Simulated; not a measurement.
# Pt4Cd4Sr4, PBE: a self-consistent calculation at fixed positions

Program: an electronic-structure code (development build), plane waves with its own PAW datasets. The cell is strained, with displaced atoms. It was generated, and needn't be a real material.

## Input

Lengths are in Å, energies in eV and positions fractional. Keys for the starting density, mixing and convergence are left out.

```yaml
crystal:
  lattice:
    - [7.388543, 0.003189, -0.01129]
    - [0.001885, 4.367347, 0.000909]
    - [-0.012875, 0.001754, 8.406133]
  atoms:
    - { symbol: Pt, position: [0.237553, 0.284288, 0.394715] }
    - { symbol: Pt, position: [0.275775, 0.738513, 0.870666] }
    - { symbol: Pt, position: [0.774472, 0.254041, 0.137237] }
    - { symbol: Pt, position: [0.724895, 0.771883, 0.626668] }
    - { symbol: Cd, position: [0.149063, 0.21894, 0.023418] }
    - { symbol: Cd, position: [0.3549, 0.781058, 0.571012] }
    - { symbol: Cd, position: [0.671641, 0.236484, 0.419637] }
    - { symbol: Cd, position: [0.876349, 0.730539, 0.892235] }
    - { symbol: Sr, position: [0.032075, 0.259692, 0.699572] }
    - { symbol: Sr, position: [0.47455, 0.717795, 0.170923] }
    - { symbol: Sr, position: [0.562036, 0.293567, 0.844666] }
    - { symbol: Sr, position: [0.976035, 0.77498, 0.285968] }
kpoints:
  mp_grid: { grid: [3, 4, 2], shift: [0.0, 0.0, 0.5] }
magnetization:
  spin_polarized: false
scf:
  occupations: { method: methfessel_paxton, width: 0.0181 }
  lower_state_search: "off"
hamiltonian:
  pseudopotentials: { kind: paw }
  xc: pbe
basis:
  ecutwfc: 420
```

## Result

- Free energy: -97292.0079 eV per cell, -8107.6673 eV per atom (its zero depends on the PAW datasets)
- Energy extrapolated to zero smearing: -97292.0077 eV per cell
- Valence electrons: 192
- k-points at the start of the run: 12
- Spin: not polarised

Electrons near each atom are the smooth valence density's integral over a sphere (radii in Å: Pt 1.40, Cd 1.40, Sr 1.40). The spheres may overlap, only waves up to 11 Å⁻¹ are summed, and the values aren't ionic charges.

| Atom | Electrons |
|---|---|
| Pt 1 | 16.95 |
| Pt 2 | 17.12 |
| Pt 3 | 17.10 |
| Pt 4 | 17.06 |
| Cd 5 | 18.93 |
| Cd 6 | 18.91 |
| Cd 7 | 18.93 |
| Cd 8 | 19.00 |
| Sr 9 | 8.21 |
| Sr 10 | 8.14 |
| Sr 11 | 8.22 |
| Sr 12 | 8.18 |

Long-wave Fourier components of the smooth valence density, as its integral over the cell times exp(-iG·r), in electrons:

| h k l | d, Å | Re | Im |
|---|---|---|---|
| 0 0 1 | 8.406 | 1.70 | 8.54 |
| 1 0 0 | 7.388 | 3.14 | 1.07 |
| 1 0 -1 | 5.558 | 20.9 | -3.31 |
| 1 0 1 | 5.541 | 31.1 | -3.12 |
| 0 1 0 | 4.367 | 0.74 | 0.06 |
| 0 0 2 | 4.203 | 20.8 | 11.5 |
| 0 1 1 | 3.876 | -45.4 | -1.57 |
| 0 1 -1 | 3.875 | 37.7 | -1.76 |
| 1 1 0 | 3.761 | 4.59 | -7.54 |
| 1 -1 0 | 3.758 | -3.08 | 7.62 |
| 2 0 0 | 3.694 | -45.6 | 1.92 |
| 1 0 -2 | 3.658 | -14.9 | -21.7 |
| 1 0 2 | 3.648 | 8.64 | -7.63 |
| 1 1 -1 | 3.435 | -4.49 | 5.85 |

This state isn't known to be the ground state.
